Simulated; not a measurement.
# Mo4Cr4S8, r2SCAN: a self-consistent calculation at fixed positions

Program: an electronic-structure code (development build), plane waves with its own PAW datasets. The cell is a known structure type with other elements put in, at an estimated volume. It was generated, and needn't be a real material.

## Input

Lengths are in Å, energies in eV and positions fractional. Keys for the starting density, mixing and convergence are left out.

```yaml
crystal:
  lattice:
    - [3.829441, 5.622871, 0.0]
    - [-3.254223, 5.622871, 0.0]
    - [0.103198, 0.239215, 6.352967]
  atoms:
    - { symbol: Mo, position: [0.506, 0.2282, 0.5138] }
    - { symbol: Mo, position: [0.494, 0.7718, 0.4862] }
    - { symbol: Cr, position: [0.03, 0.7181, 0.013] }
    - { symbol: Cr, position: [0.97, 0.2819, 0.987] }
    - { symbol: Mo, position: [0.9187, 0.8064, 0.4977] }
    - { symbol: Mo, position: [0.0813, 0.1936, 0.5023] }
    - { symbol: S, position: [0.1033, 0.4336, 0.7569] }
    - { symbol: S, position: [0.8967, 0.5664, 0.2431] }
    - { symbol: S, position: [0.6638, 0.899, 0.7863] }
    - { symbol: S, position: [0.3362, 0.101, 0.2137] }
    - { symbol: S, position: [0.1349, 0.8809, 0.771] }
    - { symbol: S, position: [0.8651, 0.1191, 0.229] }
    - { symbol: S, position: [0.6979, 0.3757, 0.7441] }
    - { symbol: S, position: [0.3021, 0.6243, 0.2559] }
    - { symbol: Cr, position: [0.537, 0.1986, 0.009] }
    - { symbol: Cr, position: [0.463, 0.8014, 0.991] }
kpoints:
  mp_grid: { grid: [3, 3, 3], shift: [0.5, 0.0, 0.0] }
magnetization:
  spin_polarized: false
scf:
  occupations: { method: fermi_dirac }
  lower_state_search: "off"
hamiltonian:
  pseudopotentials: { kind: paw }
  xc: r2scan
basis:
  ecutwfc: 500
```

## Result

- Free energy: -40647.4136 eV per cell, -2540.4634 eV per atom (its zero depends on the PAW datasets)
- Energy extrapolated to zero smearing: -40647.0822 eV per cell
- Valence electrons: 160
- k-points at the start of the run: 14
- Spin: not polarised

Electrons near each atom are the smooth valence density's integral over a sphere (radii in Å: Mo 1.40, Cr 1.40, S 1.32). The spheres may overlap, only waves up to 11 Å⁻¹ are summed, and the values aren't ionic charges.

| Atom | Electrons |
|---|---|
| Mo 1 | 12.46 |
| Mo 2 | 12.46 |
| Cr 3 | 13.93 |
| Cr 4 | 13.93 |
| Mo 5 | 12.75 |
| Mo 6 | 12.75 |
| S 7 | 5.72 |
| S 8 | 5.72 |
| S 9 | 5.83 |
| S 10 | 5.83 |
| S 11 | 5.66 |
| S 12 | 5.66 |
| S 13 | 5.50 |
| S 14 | 5.50 |
| Cr 15 | 13.55 |
| Cr 16 | 13.55 |

Long-wave Fourier components of the smooth valence density, as its integral over the cell times exp(-iG·r), in electrons:

| h k l | d, Å | Re | Im |
|---|---|---|---|
| 0 0 1 | 6.353 | 5.84 | 0.00 |
| 1 0 0 | 6.128 | 3.28 | 0.00 |
| 0 1 0 | 5.855 | 13.5 | 0.00 |
| 1 1 0 | 5.619 | -8.56 | 0.00 |
| 1 0 1 | 4.485 | -0.55 | 0.00 |
| 1 0 -1 | 4.340 | 6.30 | 0.00 |
| 0 1 1 | 4.322 | -3.63 | 0.00 |
| 1 1 1 | 4.290 | 2.87 | 0.00 |
| 0 1 -1 | 4.289 | -6.71 | 0.00 |
| 1 1 -1 | 4.132 | 0.49 | 0.00 |
| 1 -1 0 | 3.537 | -14.1 | 0.00 |
| 2 1 0 | 3.382 | -7.42 | 0.00 |
| 1 2 0 | 3.243 | -2.35 | 0.00 |
| 0 0 2 | 3.176 | 48.8 | 0.00 |

This state isn't known to be the ground state.
